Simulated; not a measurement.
# IS2Rb, r2SCAN: a self-consistent calculation at fixed positions

Program: an electronic-structure code (development build), plane waves with its own PAW datasets. The cell is a known structure type with other elements put in, at an estimated volume. It was generated, and needn't be a real material.

## Input

Lengths are in Å, energies in eV and positions fractional. Keys for the starting density, mixing and convergence are left out.

```yaml
crystal:
  lattice:
    - [2.140274, 3.707061, 0.0]
    - [-2.140274, 3.707061, 0.0]
    - [-2.140274, 1.235683, 8.106069]
  atoms:
    - { symbol: I, position: [0.5, 0.0, 0.5] }
    - { symbol: S, position: [0.2305, 0.539, 0.6915] }
    - { symbol: S, position: [0.7695, 0.461, 0.3085] }
    - { symbol: Rb, position: [0.0, 0.0, 0.0] }
kpoints:
  mp_grid: { grid: [5, 5, 3], shift: [0.0, 0.0, 0.0] }
magnetization:
  spin_polarized: false
scf:
  occupations: { method: fermi_dirac }
  lower_state_search: "off"
hamiltonian:
  pseudopotentials: { kind: paw }
  xc: r2scan
basis:
  ecutwfc: 500
```

## Result

- Free energy: -12617.2138 eV per cell, -3154.3035 eV per atom (its zero depends on the PAW datasets)
- Energy extrapolated to zero smearing: -12617.1519 eV per cell
- Valence electrons: 38
- k-points at the start of the run: 24
- Spin: not polarised

Electrons near each atom are the smooth valence density's integral over a sphere (radii in Å: I 1.40, S 1.32, Rb 1.40). The spheres may overlap, only waves up to 11 Å⁻¹ are summed, and the values aren't ionic charges.

| Atom | Electrons |
|---|---|
| I 1 | 14.79 |
| S 2 | 5.08 |
| S 3 | 5.08 |
| Rb 4 | 7.45 |

Long-wave Fourier components of the smooth valence density, as its integral over the cell times exp(-iG·r), in electrons:

| h k l | d, Å | Re | Im |
|---|---|---|---|
| 0 0 1 | 8.106 | -11.7 | 0.00 |
| 0 0 2 | 4.053 | 12.0 | 0.00 |
| 0 1 1 | 3.665 | -5.55 | 0.00 |
| 1 0 0 | 3.665 | -5.55 | 0.00 |
| 1 1 0 | 3.665 | -5.55 | 0.00 |
| 0 1 0 | 3.546 | 9.87 | 0.00 |
| 1 0 -1 | 3.546 | 9.87 | 0.00 |
| 1 1 1 | 3.546 | 9.87 | 0.00 |
| 0 1 2 | 3.165 | 19.9 | 0.00 |
| 1 0 1 | 3.165 | 19.9 | 0.00 |
| 1 1 -1 | 3.165 | 19.9 | 0.00 |
| 0 1 -1 | 2.948 | -2.93 | 0.00 |
| 1 0 -2 | 2.948 | -2.93 | 0.00 |
| 1 1 2 | 2.948 | -2.93 | 0.00 |

This state isn't known to be the ground state.
